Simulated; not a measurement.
# Ag2O2Ni, B3LYP: a self-consistent calculation at fixed positions

Program: an electronic-structure code (development build), plane waves with its own PAW datasets. The cell is strained, with displaced atoms. It was generated, and needn't be a real material.

## Input

Lengths are in Å, energies in eV and positions fractional. Keys for the starting density, mixing and convergence are left out.

```yaml
crystal:
  lattice:
    - [2.817249, 0.06623, 0.06961]
    - [-1.351267, 2.42419, -0.04709]
    - [-1.197726, 0.746906, 7.991049]
  atoms:
    - { symbol: Ag, position: [0.15455, 0.685612, 0.647859] }
    - { symbol: Ag, position: [0.746018, 0.185355, 0.356639] }
    - { symbol: O, position: [0.463268, 0.653717, 0.148385] }
    - { symbol: O, position: [0.624767, 0.484874, 0.855576] }
    - { symbol: Ni, position: [0.0828, 0.024753, 0.99506], spin: 2.0 }
kpoints:
  mp_grid: { grid: [4, 4, 1], shift: [0, 0, 0] }
magnetization:
  spin_polarized: true
scf:
  occupations: { method: fermi_dirac }
hamiltonian:
  pseudopotentials: { kind: paw }
  xc: b3lyp
basis:
  ecutwfc: 420
```

## Result

The hybrid ran on the mesh above. Its free energy and density were then corrected to a 7×7×3 mesh, by adding the change that a BLYP run showed between the two meshes.

- Free energy: -22188.6107 eV per cell, -4437.7221 eV per atom (its zero depends on the PAW datasets)
- Valence electrons: 68
- k-points at the start of the run: 10
- Spin: collinear
- Total spin moment of the cell: about 1.1 μB

Electrons near each atom are the smooth valence density's integral over a sphere (radii in Å: Ag 1.40, O 0.95, Ni 1.38). The spheres may overlap, only waves up to 11 Å⁻¹ are summed, and the values aren't ionic charges. The spin moments are the program's own, from other spheres that don't overlap.

| Atom | Electrons | Spin moment, μB |
|---|---|---|
| Ag 1 | 18.26 | -0.02 |
| Ag 2 | 18.21 | -0.01 |
| O 3 | 5.69 | 0.01 |
| O 4 | 5.76 | -0.03 |
| Ni 5 | 18.19 | 1.09 |

Long-wave Fourier components of the smooth valence density, as the integral over the cell of the density times exp(-iG·r), in electrons:

| h k l | d, Å | Re | Im |
|---|---|---|---|
| 0 0 1 | 8.022 | 2.37 | 0.74 |
| 0 0 2 | 4.011 | 4.77 | 1.20 |
| 0 0 3 | 2.674 | 26.2 | 0.56 |
| 1 0 0 | 2.488 | 9.90 | -2.31 |
| 0 1 0 | 2.445 | 5.98 | 0.92 |
| 1 0 -1 | 2.422 | -9.45 | -12.3 |
| 0 1 1 | 2.400 | -4.30 | -7.42 |
| 1 -1 -1 | 2.369 | 15.6 | -5.61 |
| 1 -1 0 | 2.368 | -4.97 | -1.79 |
| 1 0 1 | 2.333 | 15.3 | -0.14 |
| 0 1 -1 | 2.283 | 19.7 | 6.95 |
| 1 -1 -2 | 2.188 | 13.5 | -6.46 |
| 1 -1 1 | 2.184 | 32.3 | -4.33 |
| 1 0 -2 | 2.180 | 29.1 | -1.93 |

This state isn't known to be the ground state. The atoms' spin moments are those before the correction to the finer mesh.
